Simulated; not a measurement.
# Ni2F4Li2Mn2O4, a composed functional: a self-consistent calculation at fixed positions

Program: an electronic-structure code (development build), plane waves with its own PAW datasets. The cell is a stack of two films. It was generated, and needn't be a real material.

## Input

Lengths are in Å, energies in eV and positions fractional. Keys for the starting density, mixing and convergence are left out.

```yaml
crystal:
  lattice:
    - [4.709436, 0.0116, -0.181949]
    - [-0.007425, -3.040024, 0.05256]
    - [-0.432328, -0.195096, 11.330946]
  atoms:
    - { symbol: Ni, position: [0.659359, 0.906041, 0.412405] }
    - { symbol: Ni, position: [0.157116, 0.408534, 0.176278] }
    - { symbol: F, position: [0.980144, 0.945306, 0.088231] }
    - { symbol: F, position: [0.870109, 0.357984, 0.320849] }
    - { symbol: F, position: [0.357031, 0.881367, 0.260258] }
    - { symbol: F, position: [0.467632, 0.369742, 0.04886] }
    - { symbol: Li, position: [0.101218, 0.619941, 0.530358] }
    - { symbol: Li, position: [0.567506, 0.158578, 0.895553] }
    - { symbol: Mn, position: [0.094831, 0.605805, 0.78575] }
    - { symbol: Mn, position: [0.586003, 0.10583, 0.637356] }
    - { symbol: O, position: [0.632136, 0.614927, 0.547797] }
    - { symbol: O, position: [0.110171, 0.145472, 0.897988] }
    - { symbol: O, position: [0.609185, 0.63797, 0.772829] }
    - { symbol: O, position: [0.094066, 0.083868, 0.672606] }
kpoints:
  mp_grid: { grid: [4, 6, 2], shift: [0.0, 0.5, 0.0] }
magnetization:
  spin_polarized: false
scf:
  occupations: { method: gaussian, width: 0.1374 }
  lower_state_search: "off"
hamiltonian:
  pseudopotentials: { kind: paw }
  xc: { exchange: { rpw86: 0.28, slater: 0.72 }, correlation: pbe }
basis:
  ecutwfc: 420
```

## Result

- Free energy: -25032.3512 eV per cell, -1788.0251 eV per atom (its zero depends on the PAW datasets)
- Energy extrapolated to zero smearing: -25032.2647 eV per cell
- Valence electrons: 124
- k-points at the start of the run: 24
- Spin: not polarised

Electrons near each atom are the smooth valence density's integral over a sphere (radii in Å: Ni 1.38, F 0.96, Li 1.40, Mn 1.40, O 0.95). The spheres may overlap, only waves up to 11 Å⁻¹ are summed, and the values aren't ionic charges.

| Atom | Electrons |
|---|---|
| Ni 1 | 17.86 |
| Ni 2 | 17.57 |
| F 3 | 6.59 |
| F 4 | 6.61 |
| F 5 | 6.64 |
| F 6 | 6.56 |
| Li 7 | 2.75 |
| Li 8 | 3.14 |
| Mn 9 | 14.92 |
| Mn 10 | 15.07 |
| O 11 | 5.74 |
| O 12 | 5.45 |
| O 13 | 5.52 |
| O 14 | 5.57 |

Long-wave Fourier components of the smooth valence density, as its integral over the cell times exp(-iG·r), in electrons:

| h k l | d, Å | Re | Im |
|---|---|---|---|
| 0 0 1 | 11.301 | -7.50 | -0.02 |
| 0 0 2 | 5.650 | -17.9 | -8.93 |
| 1 0 0 | 4.699 | 0.62 | -0.58 |
| 1 0 -1 | 4.462 | 22.0 | -24.9 |
| 1 0 1 | 4.226 | 14.6 | -29.3 |
| 0 0 3 | 3.767 | -4.97 | -12.1 |
| 1 0 -2 | 3.757 | -1.61 | 19.0 |
| 1 0 2 | 3.484 | -29.4 | 18.1 |
| 1 0 -3 | 3.055 | -27.8 | 21.6 |
| 0 1 0 | 3.039 | 2.04 | -2.21 |
| 0 1 1 | 2.960 | -18.1 | -9.63 |
| 0 1 -1 | 2.910 | -10.7 | -12.6 |
| 1 0 3 | 2.835 | -4.56 | 14.3 |
| 0 0 4 | 2.825 | -12.4 | 2.38 |

This state isn't known to be the ground state.
